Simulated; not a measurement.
# Br11FeCr4Cs4, a composed functional: a self-consistent calculation at fixed positions

Program: an electronic-structure code (development build), plane waves with its own PAW datasets. The cell is a crystal's, with a point defect. It was generated, and needn't be a real material.

## Input

Lengths are in Å, energies in eV and positions fractional. Keys for the starting density, mixing and convergence are left out.

```yaml
crystal:
  lattice:
    - [3.766576, 6.411454, 0.003431]
    - [-3.732778, 6.395338, 6.356382]
    - [3.789134, -6.421081, 6.415248]
  atoms:
    - { symbol: Br, position: [0.169736, 0.97846, 0.235579] }
    - { symbol: Br, position: [0.129634, 0.475465, 0.829941] }
    - { symbol: Br, position: [0.332041, 0.316171, 0.465936] }
    - { symbol: Br, position: [0.337285, 0.790615, 0.953397] }
    - { symbol: Br, position: [0.142283, 0.221125, 0.037455] }
    - { symbol: Br, position: [0.159539, 0.70115, 0.520646] }
    - { symbol: Br, position: [0.78447, 0.559491, 0.209679] }
    - { symbol: Br, position: [0.864367, 0.065378, 0.702052] }
    - { symbol: Br, position: [0.66155, 0.236543, 0.06291] }
    - { symbol: Fe, position: [0.662849, 0.72325, 0.551385] }
    - { symbol: Br, position: [0.826037, 0.279136, 0.469365] }
    - { symbol: Br, position: [0.855049, 0.818937, 0.961162] }
    - { symbol: Cr, position: [0.994254, 0.477653, 0.48353] }
    - { symbol: Cr, position: [0.00963, 0.984864, 0.023764] }
    - { symbol: Cr, position: [0.036953, 0.279527, 0.259684] }
    - { symbol: Cr, position: [0.995033, 0.743758, 0.763823] }
    - { symbol: Cs, position: [0.348514, 0.538661, 0.218847] }
    - { symbol: Cs, position: [0.333823, 0.048842, 0.723965] }
    - { symbol: Cs, position: [0.639607, 0.974111, 0.293007] }
    - { symbol: Cs, position: [0.676815, 0.466905, 0.818457] }
kpoints:
  mp_grid: { grid: [3, 2, 2], shift: [0.5, 0.0, 0.0] }
magnetization:
  spin_polarized: false
scf:
  occupations: { method: fermi_dirac }
  lower_state_search: "off"
hamiltonian:
  pseudopotentials: { kind: paw }
  xc: { exchange: r2scan, correlation: pbesol }
total_charge: -1
basis:
  ecutwfc: 500
```

## Result

- Free energy: -71611.7134 eV per cell, -3580.5857 eV per atom (its zero depends on the PAW datasets)
- Energy extrapolated to zero smearing: -71611.4044 eV per cell
- Valence electrons: 186
- k-points at the start of the run: 8
- Spin: not polarised

Electrons near each atom are the smooth valence density's integral over a sphere (radii in Å: Br 1.40, Fe 1.40, Cr 1.40, Cs 1.40). The spheres may overlap, only waves up to 11 Å⁻¹ are summed, and the values aren't ionic charges.

| Atom | Electrons |
|---|---|
| Br 1 | 6.63 |
| Br 2 | 6.18 |
| Br 3 | 6.24 |
| Br 4 | 6.17 |
| Br 5 | 6.22 |
| Br 6 | 6.12 |
| Br 7 | 6.18 |
| Br 8 | 6.13 |
| Br 9 | 6.14 |
| Fe 10 | 15.09 |
| Br 11 | 6.15 |
| Br 12 | 6.37 |
| Cr 13 | 12.99 |
| Cr 14 | 13.85 |
| Cr 15 | 13.07 |
| Cr 16 | 13.03 |
| Cs 17 | 6.71 |
| Cs 18 | 6.70 |
| Cs 19 | 6.71 |
| Cs 20 | 6.71 |

Long-wave Fourier components of the smooth valence density, as its integral over the cell times exp(-iG·r), in electrons:

| h k l | d, Å | Re | Im |
|---|---|---|---|
| 0 0 1 | 9.147 | -3.94 | -1.93 |
| 0 1 0 | 9.059 | -5.40 | 6.79 |
| 1 0 0 | 6.494 | 43.7 | 5.84 |
| 0 1 -1 | 6.489 | 52.7 | -5.05 |
| 1 1 0 | 6.428 | -9.68 | -9.12 |
| 1 0 -1 | 6.423 | 12.6 | -10.5 |
| 1 1 -1 | 6.410 | 51.2 | 5.99 |
| 0 1 1 | 6.386 | -1.71 | -2.01 |
| 1 0 1 | 4.608 | 0.64 | -9.48 |
| 1 -1 0 | 4.584 | 9.19 | 2.98 |
| 0 0 2 | 4.573 | 6.36 | -2.93 |
| 1 1 1 | 4.566 | 13.2 | 5.41 |
| 1 1 -2 | 4.546 | 8.32 | 4.46 |
| 1 -1 -1 | 4.540 | -7.44 | -11.1 |

This state isn't known to be the ground state.
